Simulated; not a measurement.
# SbMn2Na3O6, PBE: a self-consistent calculation at fixed positions

Program: an electronic-structure code (development build), plane waves with its own PAW datasets. The cell is a slab in vacuum. It was generated, and needn't be a real material.

## Input

Lengths are in Å, energies in eV and positions fractional. Keys for the starting density, mixing and convergence are left out.

```yaml
crystal:
  lattice:
    - [5.753709, 0.0, 0.0]
    - [0.768831, -5.485656, 0.0]
    - [0.0, 0.0, 14.078025]
  atoms:
    - { symbol: Sb, position: [0.127351, 0.246119, 0.188333] }
    - { symbol: Mn, position: [0.069064, 0.762726, 0.077721] }
    - { symbol: Mn, position: [0.224066, 0.732245, 0.29442] }
    - { symbol: Na, position: [0.525892, 0.025726, 0.024345] }
    - { symbol: Na, position: [0.604629, 0.527473, 0.127878] }
    - { symbol: Na, position: [0.68807, 0.008038, 0.241097] }
    - { symbol: O, position: [0.265745, 0.381129, 0.066061] }
    - { symbol: O, position: [0.926591, 0.599789, 0.202156] }
    - { symbol: O, position: [0.036743, 0.097623, 0.30744] }
    - { symbol: O, position: [0.327456, 0.926874, 0.165212] }
    - { symbol: O, position: [0.87812, 0.14906, 0.105818] }
    - { symbol: O, position: [0.392188, 0.388344, 0.261639] }
kpoints:
  mp_grid: { grid: [3, 4, 1], shift: [0.5, 0.0, 0.0] }
magnetization:
  spin_polarized: false
scf:
  occupations: { method: fermi_dirac }
  lower_state_search: "off"
hamiltonian:
  pseudopotentials: { kind: paw }
  xc: pbe
basis:
  ecutwfc: 420
```

## Result

- Free energy: -22139.3544 eV per cell, -1844.9462 eV per atom (its zero depends on the PAW datasets)
- Energy extrapolated to zero smearing: -22139.0045 eV per cell
- Valence electrons: 108
- k-points at the start of the run: 7
- Spin: not polarised

Electrons near each atom are the smooth valence density's integral over a sphere (radii in Å: Sb 1.40, Mn 1.40, Na 1.40, O 0.95). The spheres may overlap, only waves up to 11 Å⁻¹ are summed, and the values aren't ionic charges.

| Atom | Electrons |
|---|---|
| Sb 1 | 13.74 |
| Mn 2 | 14.03 |
| Mn 3 | 14.05 |
| Na 4 | 8.27 |
| Na 5 | 8.44 |
| Na 6 | 8.37 |
| O 7 | 5.58 |
| O 8 | 5.56 |
| O 9 | 5.61 |
| O 10 | 5.65 |
| O 11 | 5.64 |
| O 12 | 5.58 |

Long-wave Fourier components of the smooth valence density, as its integral over the cell times exp(-iG·r), in electrons:

| h k l | d, Å | Re | Im |
|---|---|---|---|
| 0 0 1 | 14.078 | 42.0 | -79.4 |
| 0 0 2 | 7.039 | -26.3 | -38.7 |
| 1 0 0 | 5.698 | 12.7 | -22.9 |
| 0 1 0 | 5.486 | 7.66 | 3.77 |
| 1 0 1 | 5.282 | -16.1 | -14.9 |
| 1 0 -1 | 5.282 | 20.3 | 9.42 |
| 0 1 1 | 5.111 | 4.66 | -3.57 |
| 0 1 -1 | 5.111 | 0.80 | 2.89 |
| 0 0 3 | 4.693 | -4.20 | 0.30 |
| 1 0 2 | 4.429 | -6.35 | 2.98 |
| 1 0 -2 | 4.429 | -7.36 | 14.9 |
| 0 1 2 | 4.327 | -1.96 | 4.83 |
| 0 1 -2 | 4.327 | 4.85 | -1.01 |
| 1 1 0 | 4.258 | 6.84 | 10.3 |

This state isn't known to be the ground state.
